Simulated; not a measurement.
# Se4I3YAs4, a composed functional: a self-consistent calculation at fixed positions

Program: an electronic-structure code (development build), plane waves with its own PAW datasets. The cell is a crystal's, with a point defect. It was generated, and needn't be a real material.

## Input

Lengths are in Å, energies in eV and positions fractional. Keys for the starting density, mixing and convergence are left out.

```yaml
crystal:
  lattice:
    - [9.019042, 0.061767, -0.029986]
    - [0.029273, 4.262703, 0.044732]
    - [-0.706264, 0.099532, 9.998468]
  atoms:
    - { symbol: Se, position: [0.124158, 0.05458, 0.193296] }
    - { symbol: Se, position: [0.399042, 0.5827, 0.335496] }
    - { symbol: Se, position: [0.914828, 0.006473, 0.798781] }
    - { symbol: Se, position: [0.58881, 0.443543, 0.657578] }
    - { symbol: I, position: [0.249146, 0.432469, 0.923955] }
    - { symbol: I, position: [0.189663, 0.967787, 0.581258] }
    - { symbol: "Y", position: [0.736094, 0.496035, 0.079815] }
    - { symbol: I, position: [0.767265, 0.047166, 0.449706] }
    - { symbol: As, position: [0.408089, 0.154887, 0.133005] }
    - { symbol: As, position: [0.133374, 0.545808, 0.376514] }
    - { symbol: As, position: [0.623703, 0.793037, 0.880305] }
    - { symbol: As, position: [0.862548, 0.30144, 0.659229] }
kpoints:
  mp_grid: { grid: [2, 4, 2], shift: [0.5, 0.5, 0.0] }
magnetization:
  spin_polarized: false
scf:
  occupations: { method: cold, width: 0.1205 }
  lower_state_search: "off"
hamiltonian:
  pseudopotentials: { kind: paw }
  xc: { exchange: { rpbe: 0.44, slater: 0.56 }, correlation: lda }
total_charge: -2
basis:
  ecutwfc: 420
```

## Result

- Free energy: -67239.5460 eV per cell, -5603.2955 eV per atom (its zero depends on the PAW datasets)
- Energy extrapolated to zero smearing: -67239.5382 eV per cell
- Valence electrons: 188
- k-points at the start of the run: 8
- Spin: not polarised

Electrons near each atom are the smooth valence density's integral over a sphere (radii in Å: Se 1.40, I 1.40, Y 1.40, As 1.40). The spheres may overlap, only waves up to 11 Å⁻¹ are summed, and the values aren't ionic charges.

| Atom | Electrons |
|---|---|
| Se 1 | 14.91 |
| Se 2 | 14.93 |
| Se 3 | 15.74 |
| Se 4 | 14.92 |
| I 5 | 15.15 |
| I 6 | 15.16 |
| Y 7 | 8.93 |
| I 8 | 15.23 |
| As 9 | 13.78 |
| As 10 | 13.80 |
| As 11 | 14.04 |
| As 12 | 14.90 |

Long-wave Fourier components of the smooth valence density, as its integral over the cell times exp(-iG·r), in electrons:

| h k l | d, Å | Re | Im |
|---|---|---|---|
| 0 0 1 | 9.994 | -10.4 | 6.67 |
| 1 0 0 | 8.994 | 2.09 | -6.52 |
| 1 0 -1 | 6.946 | 23.1 | -12.5 |
| 1 0 1 | 6.452 | -48.4 | 2.32 |
| 0 0 2 | 4.997 | -8.34 | 0.70 |
| 1 0 -2 | 4.512 | -10.7 | -0.66 |
| 2 0 0 | 4.497 | -24.5 | -9.94 |
| 0 1 0 | 4.262 | 2.64 | -15.9 |
| 1 0 2 | 4.237 | -2.08 | 1.24 |
| 2 0 -1 | 4.219 | 4.37 | 3.29 |
| 2 0 1 | 3.992 | 4.48 | 2.96 |
| 0 1 1 | 3.950 | 1.13 | 2.21 |
| 0 1 -1 | 3.891 | -3.05 | -2.94 |
| 1 1 0 | 3.874 | 28.7 | -1.91 |

This state isn't known to be the ground state.
